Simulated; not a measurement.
# Pr3Ag3Sn3, PBE: a self-consistent calculation at fixed positions

Program: an electronic-structure code (development build), plane waves with its own PAW datasets. The cell is a known structure type with other elements put in, at an estimated volume. It was generated, and needn't be a real material.

## Input

Lengths are in Å, energies in eV and positions fractional. Keys for the starting density, mixing and convergence are left out.

```yaml
crystal:
  lattice:
    - [3.74699936, 6.48999147, 0.0]
    - [-3.74699936, 6.48999147, 0.0]
    - [0.0, 0.0, 4.59142429]
  atoms:
    - { symbol: Pr, position: [0.5618, 0.4382, 0.5], spin: 2.0 }
    - { symbol: Pr, position: [0.4382, 0.0, 0.5], spin: -2.0 }
    - { symbol: Pr, position: [0.0, 0.5618, 0.5], spin: 2.0 }
    - { symbol: Ag, position: [0.2434, 0.7566, 0.0], spin: 0.0 }
    - { symbol: Ag, position: [0.7566, 0.0, 0.0], spin: 0.0 }
    - { symbol: Ag, position: [0.0, 0.2434, 0.0], spin: 0.0 }
    - { symbol: Sn, position: [0.6667, 0.6666, 0.0], spin: 0.0 }
    - { symbol: Sn, position: [0.3333, 0.3334, 0.0], spin: 0.0 }
    - { symbol: Sn, position: [0.0, 0.0, 0.5], spin: 0.0 }
kpoints:
  mp_grid: { grid: [3, 3, 4], shift: [0.0, 0.0, 0.5] }
magnetization:
  spin_polarized: true
scf:
  occupations: { method: cold, width: 0.1792 }
hamiltonian:
  pseudopotentials: { kind: paw }
  xc: pbe
basis:
  ecutwfc: 420
```

## Result

- Free energy: -61652.5800 eV per cell, -6850.2867 eV per atom (its zero depends on the PAW datasets)
- Energy extrapolated to zero smearing: -61652.5475 eV per cell
- Valence electrons: 138
- k-points at the start of the run: 8
- Spin: collinear
- Total spin moment of the cell: about 2.2 μB

Electrons near each atom are the smooth valence density's integral over a sphere (radii in Å: Pr 1.40, Ag 1.40, Sn 1.40). The spheres may overlap, only waves up to 11 Å⁻¹ are summed, and the values aren't ionic charges. The spin moments are the program's own, from other spheres that don't overlap.

| Atom | Electrons | Spin moment, μB |
|---|---|---|
| Pr 1 | 10.44 | 2.16 |
| Pr 2 | 10.44 | -2.18 |
| Pr 3 | 10.44 | 2.16 |
| Ag 4 | 18.07 | 0.00 |
| Ag 5 | 18.07 | -0.01 |
| Ag 6 | 18.07 | 0.00 |
| Sn 7 | 12.46 | -0.01 |
| Sn 8 | 12.46 | -0.01 |
| Sn 9 | 12.31 | -0.01 |

Long-wave Fourier components of the smooth valence density, as the integral over the cell of the density times exp(-iG·r), in electrons:

| h k l | d, Å | Re | Im |
|---|---|---|---|
| 0 1 0 | 6.490 | 9.67 | 0.00 |
| 1 1 0 | 6.490 | 9.69 | 0.00 |
| 1 0 0 | 6.490 | 9.69 | 0.00 |
| 0 0 1 | 4.591 | 32.1 | 0.00 |
| 0 1 1 | 3.748 | 2.52 | 0.00 |
| 0 1 -1 | 3.748 | 2.52 | 0.00 |
| 1 0 1 | 3.748 | 2.53 | 0.00 |
| 1 0 -1 | 3.748 | 2.53 | 0.00 |
| 1 1 1 | 3.748 | 2.53 | 0.00 |
| 1 1 -1 | 3.748 | 2.53 | 0.00 |
| 1 2 0 | 3.747 | 7.61 | 17.1 |
| 1 -1 0 | 3.747 | 7.61 | 17.1 |
| 2 1 0 | 3.747 | 7.62 | -17.1 |
| 0 2 0 | 3.245 | 1.76 | 0.00 |

This state isn't known to be the ground state. An open f shell has many self-consistent states, and a run often ends in a higher one.
